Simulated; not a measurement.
# Ni2S2Tl, PBE: a self-consistent calculation at fixed positions

Program: an electronic-structure code (development build), plane waves with its own PAW datasets. The cell is strained, with displaced atoms. It was generated, and needn't be a real material.

## Input

Lengths are in Å, energies in eV and positions fractional. Keys for the starting density, mixing and convergence are left out.

```yaml
crystal:
  lattice:
    - [0.035542, 3.785809, -0.020475]
    - [3.881974, 0.035542, -0.057134]
    - [2.05496, 1.945151, -6.465565]
  atoms:
    - { symbol: Ni, position: [0.745026, 0.209433, 0.497676] }
    - { symbol: Ni, position: [0.230021, 0.788985, 0.515859] }
    - { symbol: S, position: [0.301992, 0.330941, 0.335857] }
    - { symbol: S, position: [0.579731, 0.607191, 0.715567] }
    - { symbol: Tl, position: [0.050899, 0.042357, 0.948051] }
kpoints:
  mp_grid: { grid: [5, 5, 3], shift: [0.0, 0.0, 0.0] }
magnetization:
  spin_polarized: false
scf:
  occupations: { method: fermi_dirac }
  lower_state_search: "off"
hamiltonian:
  pseudopotentials: { kind: paw }
  xc: pbe
basis:
  ecutwfc: 420
```

## Result

- Free energy: -24928.8054 eV per cell, -4985.7611 eV per atom (its zero depends on the PAW datasets)
- Energy extrapolated to zero smearing: -24928.7178 eV per cell
- Valence electrons: 61
- k-points at the start of the run: 38
- Spin: not polarised

Electrons near each atom are the smooth valence density's integral over a sphere (radii in Å: Ni 1.38, S 1.32, Tl 1.40). The spheres may overlap, only waves up to 11 Å⁻¹ are summed, and the values aren't ionic charges.

| Atom | Electrons |
|---|---|
| Ni 1 | 18.03 |
| Ni 2 | 18.08 |
| S 3 | 5.67 |
| S 4 | 5.48 |
| Tl 5 | 11.17 |

Long-wave Fourier components of the smooth valence density, as its integral over the cell times exp(-iG·r), in electrons:

| h k l | d, Å | Re | Im |
|---|---|---|---|
| 0 0 1 | 6.424 | -26.6 | 5.53 |
| 0 1 1 | 3.745 | -3.93 | 0.74 |
| 0 1 0 | 3.684 | 11.0 | -2.99 |
| 1 0 1 | 3.641 | 5.36 | -0.60 |
| 1 0 0 | 3.621 | 5.10 | -4.02 |
| 0 0 2 | 3.212 | 29.6 | 3.47 |
| 0 1 2 | 2.919 | 20.6 | 1.12 |
| 1 0 2 | 2.851 | 9.07 | 2.37 |
| 0 1 -1 | 2.834 | 4.41 | -2.28 |
| 1 0 -1 | 2.822 | 6.16 | -1.95 |
| 1 1 1 | 2.735 | -15.1 | -0.85 |
| 1 -1 0 | 2.685 | -14.2 | -1.37 |
| 1 1 2 | 2.542 | 27.3 | -0.21 |
| 1 1 0 | 2.491 | 28.1 | -1.40 |

This state isn't known to be the ground state.
